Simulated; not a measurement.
# SnBa2O4, r2SCAN: a self-consistent calculation at fixed positions

Program: an electronic-structure code (development build), plane waves with its own PAW datasets. The cell is a slab in vacuum. It was generated, and needn't be a real material.

## Input

Lengths are in Å, energies in eV and positions fractional. Keys for the starting density, mixing and convergence are left out.

```yaml
crystal:
  lattice:
    - [7.3416, 0.0, 0.0]
    - [1.113495, 3.962448, 0.0]
    - [0.0, 0.0, 20.58547728]
  atoms:
    - { symbol: Sn, position: [0.10817, 0.903031, 0.5271313] }
    - { symbol: Ba, position: [0.479687, 0.242693, 0.58708754] }
    - { symbol: Ba, position: [0.73067, 0.654351, 0.44971347] }
    - { symbol: O, position: [0.021101, 0.022241, 0.41291246] }
    - { symbol: O, position: [0.113411, 0.394061, 0.52322238] }
    - { symbol: O, position: [0.831466, 0.064366, 0.54996189] }
    - { symbol: O, position: [0.384368, 0.807689, 0.48068901] }
kpoints:
  mp_grid: { grid: [3, 5, 1], shift: [0.5, 0.0, 0.0] }
magnetization:
  spin_polarized: false
scf:
  occupations: { method: gaussian, width: 0.0379 }
  lower_state_search: "off"
hamiltonian:
  pseudopotentials: { kind: paw }
  xc: r2scan
efield:
  axis: 3
  dipole_correction: true
basis:
  ecutwfc: 500
```

## Result

- Free energy: -20240.9708 eV per cell, -2891.5673 eV per atom (its zero depends on the PAW datasets)
- Energy extrapolated to zero smearing: -20240.9675 eV per cell
- Valence electrons: 58
- k-points at the start of the run: 8
- Spin: not polarised

Electrons near each atom are the smooth valence density's integral over a sphere (radii in Å: Sn 1.40, Ba 1.40, O 0.95). The spheres may overlap, only waves up to 11 Å⁻¹ are summed, and the values aren't ionic charges.

| Atom | Electrons |
|---|---|
| Sn 1 | 12.39 |
| Ba 2 | 7.33 |
| Ba 3 | 7.33 |
| O 4 | 5.38 |
| O 5 | 5.65 |
| O 6 | 5.63 |
| O 7 | 5.52 |

Long-wave Fourier components of the smooth valence density, as the integral over the cell of the density times exp(-iG·r), in electrons:

| h k l | d, Å | Re | Im |
|---|---|---|---|
| 0 0 1 | 20.585 | -53.8 | 3.11 |
| 0 0 2 | 10.293 | 42.8 | -5.43 |
| 1 0 0 | 7.068 | 9.93 | -4.51 |
| 0 0 3 | 6.862 | -28.5 | 6.77 |
| 1 0 1 | 6.685 | -7.76 | 1.68 |
| 1 0 -1 | 6.685 | -11.9 | 7.65 |
| 1 0 2 | 5.826 | 5.66 | -1.32 |
| 1 0 -2 | 5.826 | 13.0 | -8.98 |
| 0 0 4 | 5.146 | 14.9 | -7.49 |
| 1 0 3 | 4.923 | -3.58 | 4.43 |
| 1 0 -3 | 4.923 | -12.8 | 7.47 |
| 1 0 4 | 4.160 | 1.36 | -10.3 |
| 1 0 -4 | 4.160 | 11.1 | -3.50 |
| 0 0 5 | 4.117 | -4.84 | 8.06 |

This state isn't known to be the ground state.
